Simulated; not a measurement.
# Ta, PBE: a self-consistent calculation at fixed positions

Program: an electronic-structure code (development build), plane waves with its own PAW datasets. The cell is a known structure type with other elements put in, at an estimated volume. It was generated, and needn't be a real material.

## Input

Lengths are in Å, energies in eV and positions fractional. Keys for the starting density, mixing and convergence are left out.

```yaml
crystal:
  lattice:
    - [-2.034988, 2.034988, 2.034988]
    - [2.034988, -2.034988, 2.034988]
    - [2.034988, 2.034988, -2.034988]
  atoms:
    - { symbol: Ta, position: [0.0, 0.0, 0.0] }
kpoints:
  mp_grid: { grid: [6, 6, 6], shift: [0.5, 0.5, 0.5] }
magnetization:
  spin_polarized: false
scf:
  occupations: { method: fermi_dirac }
  lower_state_search: "off"
hamiltonian:
  pseudopotentials: { kind: paw }
  xc: pbe
basis:
  ecutwfc: 420
```

## Result

- Free energy: -9929.4859 eV per cell, -9929.4859 eV per atom (its zero depends on the PAW datasets)
- Energy extrapolated to zero smearing: -9929.4395 eV per cell
- Valence electrons: 13
- k-points at the start of the run: 14
- Spin: not polarised

Electrons near each atom are the smooth valence density's integral over a sphere (radii in Å: Ta 1.40). The spheres may overlap, only waves up to 11 Å⁻¹ are summed, and the values aren't ionic charges.

| Atom | Electrons |
|---|---|
| Ta 1 | 10.51 |

Long-wave Fourier components of the smooth valence density, as its integral over the cell times exp(-iG·r), in electrons:

| h k l | d, Å | Re | Im |
|---|---|---|---|
| 0 0 1 | 2.878 | 6.03 | 0.00 |
| 0 1 0 | 2.878 | 6.03 | 0.00 |
| 0 1 -1 | 2.878 | 6.03 | 0.00 |
| 1 0 0 | 2.878 | 6.03 | 0.00 |
| 1 0 -1 | 2.878 | 6.03 | 0.00 |
| 1 -1 0 | 2.878 | 6.03 | 0.00 |
| 1 1 -1 | 2.035 | 3.60 | 0.00 |
| 1 -1 1 | 2.035 | 3.60 | 0.00 |
| 1 -1 -1 | 2.035 | 3.60 | 0.00 |
| 0 1 1 | 1.662 | 2.30 | 0.00 |
| 0 1 -2 | 1.662 | 2.30 | 0.00 |
| 1 0 1 | 1.662 | 2.30 | 0.00 |
| 1 0 -2 | 1.662 | 2.30 | 0.00 |
| 1 -2 0 | 1.662 | 2.30 | 0.00 |

This state isn't known to be the ground state.
